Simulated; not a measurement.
# P2Sr2Cu2, PBE: a self-consistent calculation at fixed positions

Program: an electronic-structure code (development build), plane waves with its own PAW datasets. The cell is a known structure type with other elements put in, then strained and with its atoms displaced. It was generated, and needn't be a real material.

## Input

Lengths are in Å, energies in eV and positions fractional. Keys for the starting density, mixing and convergence are left out.

```yaml
crystal:
  lattice:
    - [4.118984, 0.004016, 0.019384]
    - [-2.056014, 3.612361, -0.032756]
    - [0.036183, -0.049712, 7.655227]
  atoms:
    - { symbol: P, position: [0.358592, 0.673682, 0.261434] }
    - { symbol: P, position: [0.621723, 0.301032, 0.754634] }
    - { symbol: Sr, position: [0.019677, 0.034471, 0.021146] }
    - { symbol: Sr, position: [0.020768, 0.99123, 0.508764] }
    - { symbol: Cu, position: [0.301953, 0.613657, 0.776067] }
    - { symbol: Cu, position: [0.64893, 0.380242, 0.224036] }
kpoints:
  mp_grid: { grid: [5, 5, 3], shift: [0.5, 0.5, 0.5] }
magnetization:
  spin_polarized: false
scf:
  occupations: { method: fermi_dirac }
  lower_state_search: "off"
hamiltonian:
  pseudopotentials: { kind: paw }
  xc: pbe
basis:
  ecutwfc: 420
```

## Result

- Free energy: -21853.9638 eV per cell, -3642.3273 eV per atom (its zero depends on the PAW datasets)
- Energy extrapolated to zero smearing: -21853.9610 eV per cell
- Valence electrons: 68
- k-points at the start of the run: 38
- Spin: not polarised

Electrons near each atom are the smooth valence density's integral over a sphere (radii in Å: P 1.39, Sr 1.40, Cu 1.40). The spheres may overlap, only waves up to 11 Å⁻¹ are summed, and the values aren't ionic charges.

| Atom | Electrons |
|---|---|
| P 1 | 4.85 |
| P 2 | 4.69 |
| Sr 3 | 8.23 |
| Sr 4 | 8.18 |
| Cu 5 | 18.73 |
| Cu 6 | 18.84 |

Long-wave Fourier components of the smooth valence density, as the integral over the cell of the density times exp(-iG·r), in electrons:

| h k l | d, Å | Re | Im |
|---|---|---|---|
| 0 0 1 | 7.654 | 5.67 | -0.65 |
| 0 0 2 | 3.827 | -24.1 | -1.66 |
| 0 1 0 | 3.614 | -14.1 | -1.52 |
| 1 0 0 | 3.582 | -6.62 | -3.89 |
| 1 -1 0 | 3.575 | 1.30 | -1.52 |
| 0 1 -1 | 3.284 | 12.3 | -1.21 |
| 1 -1 1 | 3.258 | -25.6 | -3.32 |
| 0 1 1 | 3.252 | -19.8 | -2.07 |
| 1 0 1 | 3.246 | 20.6 | 3.32 |
| 1 0 -1 | 3.242 | -25.0 | -3.63 |
| 1 -1 -1 | 3.222 | 23.3 | 5.39 |
| 0 1 -2 | 2.645 | 34.1 | 1.53 |
| 1 -1 2 | 2.632 | 6.47 | -2.22 |
| 1 0 2 | 2.618 | 28.6 | 0.60 |

This state isn't known to be the ground state.
